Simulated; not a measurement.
# Li6La2Bi4, r2SCAN: a self-consistent calculation at fixed positions

Program: an electronic-structure code (development build), plane waves with its own PAW datasets. The cell is a slab in vacuum. It was generated, and needn't be a real material.

## Input

Lengths are in Å, energies in eV and positions fractional. Keys for the starting density, mixing and convergence are left out.

```yaml
crystal:
  lattice:
    - [7.275287, 0.0, 0.0]
    - [0.247104, 4.771812, 0.0]
    - [0.0, 0.0, 20.298513]
  atoms:
    - { symbol: Li, position: [0.655668, 0.909628, 0.170911] }
    - { symbol: Li, position: [0.66205, 0.458055, 0.378098] }
    - { symbol: Li, position: [0.357937, 0.46227, 0.119528] }
    - { symbol: Li, position: [0.435576, 0.846266, 0.31015] }
    - { symbol: Li, position: [0.506005, 0.911336, 0.025208] }
    - { symbol: Li, position: [0.506505, 0.325246, 0.218365] }
    - { symbol: La, position: [0.021156, 0.916798, 0.023375] }
    - { symbol: La, position: [0.047789, 0.319216, 0.242806] }
    - { symbol: Bi, position: [0.28264, 0.87007, 0.162742] }
    - { symbol: Bi, position: [0.264056, 0.405456, 0.371269] }
    - { symbol: Bi, position: [0.771566, 0.435012, 0.115836] }
    - { symbol: Bi, position: [0.751028, 0.912471, 0.308595] }
kpoints:
  mp_grid: { grid: [3, 4, 1], shift: [0.5, 0.0, 0.0] }
magnetization:
  spin_polarized: false
scf:
  occupations: { method: fermi_dirac, width: 0.0159 }
  lower_state_search: "off"
hamiltonian:
  pseudopotentials: { kind: paw }
  xc: r2scan
basis:
  ecutwfc: 500
```

## Result

- Free energy: -63406.6634 eV per cell, -5283.8886 eV per atom (its zero depends on the PAW datasets)
- Energy extrapolated to zero smearing: -63406.6581 eV per cell
- Valence electrons: 100
- k-points at the start of the run: 7
- Spin: not polarised

Electrons near each atom are the smooth valence density's integral over a sphere (radii in Å: Li 1.40, La 1.40, Bi 1.40). The spheres may overlap, only waves up to 11 Å⁻¹ are summed, and the values aren't ionic charges.

| Atom | Electrons |
|---|---|
| Li 1 | 2.82 |
| Li 2 | 2.51 |
| Li 3 | 3.11 |
| Li 4 | 2.92 |
| Li 5 | 2.31 |
| Li 6 | 2.62 |
| La 7 | 8.07 |
| La 8 | 8.18 |
| Bi 9 | 13.13 |
| Bi 10 | 12.87 |
| Bi 11 | 12.97 |
| Bi 12 | 13.03 |

Long-wave Fourier components of the smooth valence density, as its integral over the cell times exp(-iG·r), in electrons:

| h k l | d, Å | Re | Im |
|---|---|---|---|
| 0 0 1 | 20.299 | 18.0 | -72.0 |
| 0 0 2 | 10.149 | -19.6 | -9.23 |
| 1 0 0 | 7.266 | 2.95 | -2.22 |
| 1 0 1 | 6.841 | 5.30 | 5.32 |
| 1 0 -1 | 6.841 | 7.32 | 3.82 |
| 0 0 3 | 6.766 | 8.29 | -11.3 |
| 1 0 2 | 5.908 | 6.93 | -2.98 |
| 1 0 -2 | 5.908 | -0.02 | 1.04 |
| 0 0 4 | 5.075 | -17.8 | -9.15 |
| 1 0 3 | 4.952 | 2.57 | 8.91 |
| 1 0 -3 | 4.952 | 7.21 | 2.34 |
| 0 1 0 | 4.772 | 0.25 | 1.60 |
| 0 1 1 | 4.645 | 6.30 | 7.49 |
| 0 1 -1 | 4.645 | 6.97 | 6.01 |

This state isn't known to be the ground state.
